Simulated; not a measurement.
# Zr4Bi8, r2SCAN: a self-consistent calculation at fixed positions

Program: an electronic-structure code (development build), plane waves with its own PAW datasets. The cell is a slab in vacuum. It was generated, and needn't be a real material.

## Input

Lengths are in Å, energies in eV and positions fractional. Keys for the starting density, mixing and convergence are left out.

```yaml
crystal:
  lattice:
    - [6.662529, 0.0, 0.0]
    - [3.626021, 5.621826, 0.0]
    - [0.0, 0.0, 18.81141]
  atoms:
    - { symbol: Zr, position: [0.679678, 0.557582, 0.389797] }
    - { symbol: Zr, position: [0.378379, 0.31588, 0.125267] }
    - { symbol: Zr, position: [0.647782, 0.638738, 0.047577] }
    - { symbol: Zr, position: [0.30731, 0.349252, 0.312656] }
    - { symbol: Bi, position: [0.061346, 0.663639, 0.516071] }
    - { symbol: Bi, position: [0.327859, 0.832686, 0.222903] }
    - { symbol: Bi, position: [0.112998, 0.148394, 0.48779] }
    - { symbol: Bi, position: [0.761695, 0.348289, 0.226773] }
    - { symbol: Bi, position: [0.621205, 0.135176, 0.491691] }
    - { symbol: Bi, position: [0.80134, 0.767829, 0.222809] }
    - { symbol: Bi, position: [0.96832, 0.969935, 0.341322] }
    - { symbol: Bi, position: [0.06228, 0.903346, 0.094734] }
kpoints:
  mp_grid: { grid: [3, 3, 1], shift: [0.5, 0.5, 0.0] }
magnetization:
  spin_polarized: false
scf:
  occupations: { method: fermi_dirac }
  lower_state_search: "off"
hamiltonian:
  pseudopotentials: { kind: paw }
  xc: r2scan
basis:
  ecutwfc: 500
```

## Result

- Free energy: -116057.6655 eV per cell, -9671.4721 eV per atom (its zero depends on the PAW datasets)
- Energy extrapolated to zero smearing: -116057.4311 eV per cell
- Valence electrons: 168
- k-points at the start of the run: 5
- Spin: not polarised

Electrons near each atom are the smooth valence density's integral over a sphere (radii in Å: Zr 1.40, Bi 1.40). The spheres may overlap, only waves up to 11 Å⁻¹ are summed, and the values aren't ionic charges.

| Atom | Electrons |
|---|---|
| Zr 1 | 9.67 |
| Zr 2 | 9.66 |
| Zr 3 | 9.66 |
| Zr 4 | 9.67 |
| Bi 5 | 12.75 |
| Bi 6 | 12.94 |
| Bi 7 | 12.76 |
| Bi 8 | 12.92 |
| Bi 9 | 12.78 |
| Bi 10 | 12.87 |
| Bi 11 | 12.83 |
| Bi 12 | 12.82 |

Long-wave Fourier components of the smooth valence density, as its integral over the cell times exp(-iG·r), in electrons:

| h k l | d, Å | Re | Im |
|---|---|---|---|
| 0 0 1 | 18.811 | -26.8 | -94.6 |
| 0 0 2 | 9.406 | 4.42 | -11.5 |
| 0 0 3 | 6.271 | -32.0 | -1.50 |
| 1 1 0 | 5.862 | 16.3 | 4.82 |
| 0 1 0 | 5.622 | 7.24 | 7.58 |
| 1 0 0 | 5.599 | 14.3 | 7.11 |
| 1 1 1 | 5.597 | -0.28 | -26.3 |
| 1 1 -1 | 5.597 | 7.92 | 1.40 |
| 0 1 1 | 5.386 | 0.77 | 14.1 |
| 0 1 -1 | 5.386 | -13.3 | 18.6 |
| 1 0 1 | 5.366 | -7.17 | -2.25 |
| 1 0 -1 | 5.366 | -21.8 | 2.50 |
| 1 1 2 | 4.975 | -0.56 | 8.08 |
| 1 1 -2 | 4.975 | -8.88 | 8.39 |

This state isn't known to be the ground state.
